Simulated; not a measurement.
# KTbS2, a composed functional: a self-consistent calculation at fixed positions

Program: an electronic-structure code (development build), plane waves with its own PAW datasets. The cell is strained, with displaced atoms. It was generated, and needn't be a real material.

## Input

Lengths are in Å, energies in eV and positions fractional. Keys for the starting density, mixing and convergence are left out.

```yaml
crystal:
  lattice:
    - [4.146395, -0.024407, -0.064244]
    - [-2.094335, 3.708836, -0.099011]
    - [-2.195897, 0.971828, 7.236527]
  atoms:
    - { symbol: K, position: [0.009257, 0.027217, 0.979308], spin: 0.0 }
    - { symbol: Tb, position: [0.502969, 0.521259, 0.488205], spin: 6.0 }
    - { symbol: S, position: [0.210128, 0.724141, 0.72324], spin: 0.0 }
    - { symbol: S, position: [0.723122, 0.223508, 0.27772], spin: 0.0 }
kpoints:
  mp_grid: { grid: [5, 5, 3], shift: [0, 0, 0] }
magnetization:
  spin_polarized: true
scf:
  occupations: { method: fermi_dirac }
hamiltonian:
  pseudopotentials: { kind: paw }
  xc:
    exchange: pbe
    correlation: pbe
    exx: [{ coeff: 0.178, omega: 0.545 }, { coeff: 0.065 }]
basis:
  ecutwfc: 420
```

## Result

- Free energy: -13295.2408 eV per cell, -3323.8102 eV per atom (its zero depends on the PAW datasets)
- Energy extrapolated to zero smearing: -13295.2408 eV per cell
- Valence electrons: 40
- k-points at the start of the run: 38
- Spin: collinear
- Total spin moment of the cell: about 6.0 μB

Electrons near each atom are the smooth valence density's integral over a sphere (radii in Å: K 1.40, Tb 1.40, S 1.32). The spheres may overlap, only waves up to 11 Å⁻¹ are summed, and the values aren't ionic charges. The spin moments are the program's own, from other spheres that don't overlap.

| Atom | Electrons | Spin moment, μB |
|---|---|---|
| K 1 | 7.88 | 0.00 |
| Tb 2 | 16.51 | 5.98 |
| S 3 | 5.34 | -0.02 |
| S 4 | 5.34 | -0.02 |

Long-wave Fourier components of the smooth valence density, as its integral over the cell times exp(-iG·r), in electrons:

| h k l | d, Å | Re | Im |
|---|---|---|---|
| 0 0 1 | 7.231 | -10.9 | -0.20 |
| 0 1 0 | 3.682 | -7.10 | 0.74 |
| 0 0 2 | 3.616 | 11.8 | 3.47 |
| 1 -1 -1 | 3.580 | -6.10 | -0.58 |
| 1 0 0 | 3.509 | -6.66 | -0.03 |
| 1 0 -1 | 3.477 | 11.7 | -3.69 |
| 1 -1 0 | 3.454 | 11.5 | 1.78 |
| 0 1 1 | 3.417 | 11.7 | -2.05 |
| 0 1 -1 | 3.160 | 22.5 | -3.03 |
| 1 -1 -2 | 3.008 | 21.6 | -0.85 |
| 1 0 1 | 2.911 | 20.9 | 2.00 |
| 1 0 -2 | 2.858 | -4.85 | 0.67 |
| 1 -1 1 | 2.797 | -5.02 | -0.86 |
| 0 1 2 | 2.714 | -4.51 | 0.51 |

This state isn't known to be the ground state. An open f shell has many self-consistent states, and a run often ends in a higher one.
